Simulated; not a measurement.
# PrAg2Si2, PBE +U: a self-consistent calculation at fixed positions

Program: an electronic-structure code (development build), plane waves with its own PAW datasets. The cell is strained, with displaced atoms. It was generated, and needn't be a real material.

## Input

Lengths are in Å, energies in eV and positions fractional. Keys for the starting density, mixing and convergence are left out.

```yaml
crystal:
  lattice:
    - [0.047798, 4.25697, 0.057827]
    - [4.217377, 0.047798, -0.042605]
    - [2.186309, 2.079469, -5.417058]
  atoms:
    - { symbol: Pr, position: [0.991653, 0.99967, 0.006381] }
    - { symbol: Ag, position: [0.747678, 0.240842, 0.493556] }
    - { symbol: Ag, position: [0.249626, 0.752328, 0.490823] }
    - { symbol: Si, position: [0.379513, 0.385204, 0.242507] }
    - { symbol: Si, position: [0.615969, 0.626882, 0.765917] }
kpoints:
  mp_grid: { grid: [5, 5, 4], shift: [0.0, 0.5, 0.0] }
magnetization:
  spin_polarized: true
scf:
  occupations: { method: gaussian, width: 0.2029 }
hamiltonian:
  pseudopotentials: { kind: paw }
  xc: pbe
  hubbard:
    projectors: all-electron-ortho-atomic
    sites: [{ species: Pr, l: f, u_eff: 3.25 }]
basis:
  ecutwfc: 420
```

## Result

- Free energy: -23388.6490 eV per cell, -4677.7298 eV per atom (its zero depends on the PAW datasets)
- Energy extrapolated to zero smearing: -23388.6316 eV per cell
- Valence electrons: 59
- k-points at the start of the run: 51
- Spin: collinear
- Total spin moment of the cell: about 2.1 μB

Electrons near each atom are the smooth valence density's integral over a sphere (radii in Å: Pr 1.40, Ag 1.40, Si 1.40). The spheres may overlap, only waves up to 11 Å⁻¹ are summed, and the values aren't ionic charges. The spin moments are the program's own, from other spheres that don't overlap.

| Atom | Electrons | Spin moment, μB |
|---|---|---|
| Pr 1 | 10.35 | 2.04 |
| Ag 2 | 18.31 | 0.00 |
| Ag 3 | 18.30 | 0.00 |
| Si 4 | 3.47 | -0.01 |
| Si 5 | 3.37 | -0.01 |

Eigenvalues of the Hubbard occupation matrices (spin up; spin down):

- Pr 1 4f: 0.01 0.01 0.01 0.02 0.03 1.00 1.00; 0.00 0.00 0.01 0.01 0.01 0.01 0.01

Long-wave Fourier components of the smooth valence density, as its integral over the cell times exp(-iG·r), in electrons:

| h k l | d, Å | Re | Im |
|---|---|---|---|
| 0 0 1 | 5.422 | -23.0 | -2.03 |
| 1 0 0 | 3.998 | 4.63 | 0.37 |
| 0 1 1 | 3.957 | 3.97 | -0.17 |
| 1 0 1 | 3.925 | 4.73 | 0.12 |
| 0 1 0 | 3.903 | 5.87 | 0.15 |
| 1 1 1 | 3.030 | -17.6 | -2.05 |
| 1 -1 0 | 2.961 | -17.6 | 0.71 |
| 1 0 -1 | 2.793 | 6.38 | 0.49 |
| 0 1 2 | 2.772 | 6.37 | -0.42 |
| 1 0 2 | 2.718 | 5.96 | -0.14 |
| 0 1 -1 | 2.717 | 4.67 | 0.22 |
| 0 0 2 | 2.711 | 26.3 | 1.99 |
| 1 1 0 | 2.650 | 27.4 | 0.94 |
| 1 1 2 | 2.640 | 27.1 | 2.78 |

This state isn't known to be the ground state. An open f shell has many self-consistent states, and a run often ends in a higher one.
